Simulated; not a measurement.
# AlCrF6, PBE: a self-consistent calculation at fixed positions

Program: an electronic-structure code (development build), plane waves with its own PAW datasets. The cell is a known structure type with other elements put in, then strained and with its atoms displaced. It was generated, and needn't be a real material.

## Input

Lengths are in Å, energies in eV and positions fractional. Keys for the starting density, mixing and convergence are left out.

```yaml
crystal:
  lattice:
    - [-0.009237, 5.591458, -0.029466]
    - [5.607618, -0.009237, 0.018071]
    - [2.785404, 2.813589, -4.272808]
  atoms:
    - { symbol: Al, position: [0.978035, 0.983352, 0.040817] }
    - { symbol: Cr, position: [0.439656, 0.473762, 0.035688], spin: 3.0 }
    - { symbol: F, position: [0.254458, 0.252044, 0.983177] }
    - { symbol: F, position: [0.210295, 0.748782, 0.998778] }
    - { symbol: F, position: [0.768501, 0.737605, 0.009506] }
    - { symbol: F, position: [0.770836, 0.25057, 0.981135] }
    - { symbol: F, position: [0.236016, 0.179574, 0.564747] }
    - { symbol: F, position: [0.759163, 0.774503, 0.45544] }
kpoints:
  mp_grid: { grid: [4, 4, 4], shift: [0.5, 0.0, 0.0] }
magnetization:
  spin_polarized: true
scf:
  occupations: { method: fermi_dirac, width: 0.0189 }
hamiltonian:
  pseudopotentials: { kind: paw }
  xc: pbe
basis:
  ecutwfc: 420
```

## Result

- Free energy: -8770.5186 eV per cell, -1096.3148 eV per atom (its zero depends on the PAW datasets)
- Energy extrapolated to zero smearing: -8770.5186 eV per cell
- Valence electrons: 59
- k-points at the start of the run: 32
- Spin: collinear
- Total spin moment of the cell: about 3.0 μB

Electrons near each atom are the smooth valence density's integral over a sphere (radii in Å: Al 1.40, Cr 1.40, F 0.96). The spheres may overlap, only waves up to 11 Å⁻¹ are summed, and the values aren't ionic charges. The spin moments are the program's own, from other spheres that don't overlap.

| Atom | Electrons | Spin moment, μB |
|---|---|---|
| Al 1 | 3.34 | 0.00 |
| Cr 2 | 12.92 | 2.37 |
| F 3 | 6.74 | 0.04 |
| F 4 | 6.72 | 0.01 |
| F 5 | 6.68 | -0.01 |
| F 6 | 6.69 | -0.01 |
| F 7 | 6.64 | -0.04 |
| F 8 | 6.72 | -0.01 |

Long-wave Fourier components of the smooth valence density, as its integral over the cell times exp(-iG·r), in electrons:

| h k l | d, Å | Re | Im |
|---|---|---|---|
| 0 1 0 | 4.700 | -6.76 | -1.12 |
| 1 0 1 | 4.699 | -3.07 | -1.76 |
| 0 1 1 | 4.673 | -8.28 | 0.64 |
| 1 0 0 | 4.654 | -5.27 | -3.67 |
| 0 0 1 | 4.267 | 24.5 | -0.84 |
| 1 -1 0 | 3.966 | 23.0 | -1.26 |
| 1 1 1 | 3.953 | 22.7 | 6.20 |
| 1 -1 1 | 2.922 | 0.23 | -0.60 |
| 1 1 2 | 2.904 | -1.17 | 2.35 |
| 1 1 0 | 2.896 | -2.28 | 4.31 |
| 1 -1 -1 | 2.888 | -2.14 | 3.39 |
| 0 2 1 | 2.804 | -2.18 | 1.57 |
| 2 0 1 | 2.796 | -2.12 | 3.64 |
| 1 0 2 | 2.546 | -11.1 | 1.20 |

This state isn't known to be the ground state.
